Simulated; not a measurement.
# Dy2N2, PBE: a self-consistent calculation at fixed positions

Program: an electronic-structure code (development build), plane waves with its own PAW datasets. The cell is strained, with displaced atoms. It was generated, and needn't be a real material.

## Input

Lengths are in Å, energies in eV and positions fractional. Keys for the starting density, mixing and convergence are left out.

```yaml
crystal:
  lattice:
    - [-2.463853, -0.084618, 2.475678]
    - [2.409924, 0.000321, 2.421749]
    - [0.084939, 4.909371, -0.084297]
  atoms:
    - { symbol: Dy, position: [0.021773, 0.987609, 0.998573] }
    - { symbol: Dy, position: [0.496522, 0.496194, 0.509632] }
    - { symbol: "N", position: [0.99437, 0.985967, 0.509333] }
    - { symbol: "N", position: [0.51381, 0.515374, 0.003306] }
kpoints:
  mp_grid: { grid: [5, 5, 4], shift: [0.0, 0.0, 0.5] }
magnetization:
  spin_polarized: false
scf:
  occupations: { method: fermi_dirac }
  lower_state_search: "off"
hamiltonian:
  pseudopotentials: { kind: paw }
  xc: pbe
basis:
  ecutwfc: 420
```

## Result

- Free energy: -21977.0048 eV per cell, -5494.2512 eV per atom (its zero depends on the PAW datasets)
- Energy extrapolated to zero smearing: -21976.3476 eV per cell
- Valence electrons: 50
- k-points at the start of the run: 50
- Spin: not polarised

Electrons near each atom are the smooth valence density's integral over a sphere (radii in Å: Dy 1.40, N 1.02). The spheres may overlap, only waves up to 11 Å⁻¹ are summed, and the values aren't ionic charges.

| Atom | Electrons |
|---|---|
| Dy 1 | 18.03 |
| Dy 2 | 18.02 |
| N 3 | 4.78 |
| N 4 | 4.78 |

Long-wave Fourier components of the smooth valence density, as its integral over the cell times exp(-iG·r), in electrons:

| h k l | d, Å | Re | Im |
|---|---|---|---|
| 0 0 1 | 4.905 | 0.04 | 1.32 |
| 1 0 0 | 3.490 | -0.12 | -1.73 |
| 0 1 0 | 3.417 | -0.03 | 1.47 |
| 1 0 -1 | 2.911 | 17.8 | -0.88 |
| 0 1 1 | 2.804 | 17.5 | 0.90 |
| 0 1 -1 | 2.803 | 17.5 | 1.61 |
| 1 0 1 | 2.780 | 17.3 | -1.56 |
| 0 0 2 | 2.453 | 27.0 | -1.56 |
| 1 1 0 | 2.447 | 27.0 | -0.31 |
| 1 -1 0 | 2.435 | 26.7 | -2.40 |
| 1 1 -1 | 2.220 | 0.04 | -2.54 |
| 1 -1 -1 | 2.212 | -0.23 | -2.63 |
| 1 1 1 | 2.161 | -0.06 | -0.97 |
| 1 -1 1 | 2.152 | -0.17 | -1.08 |

This state isn't known to be the ground state.
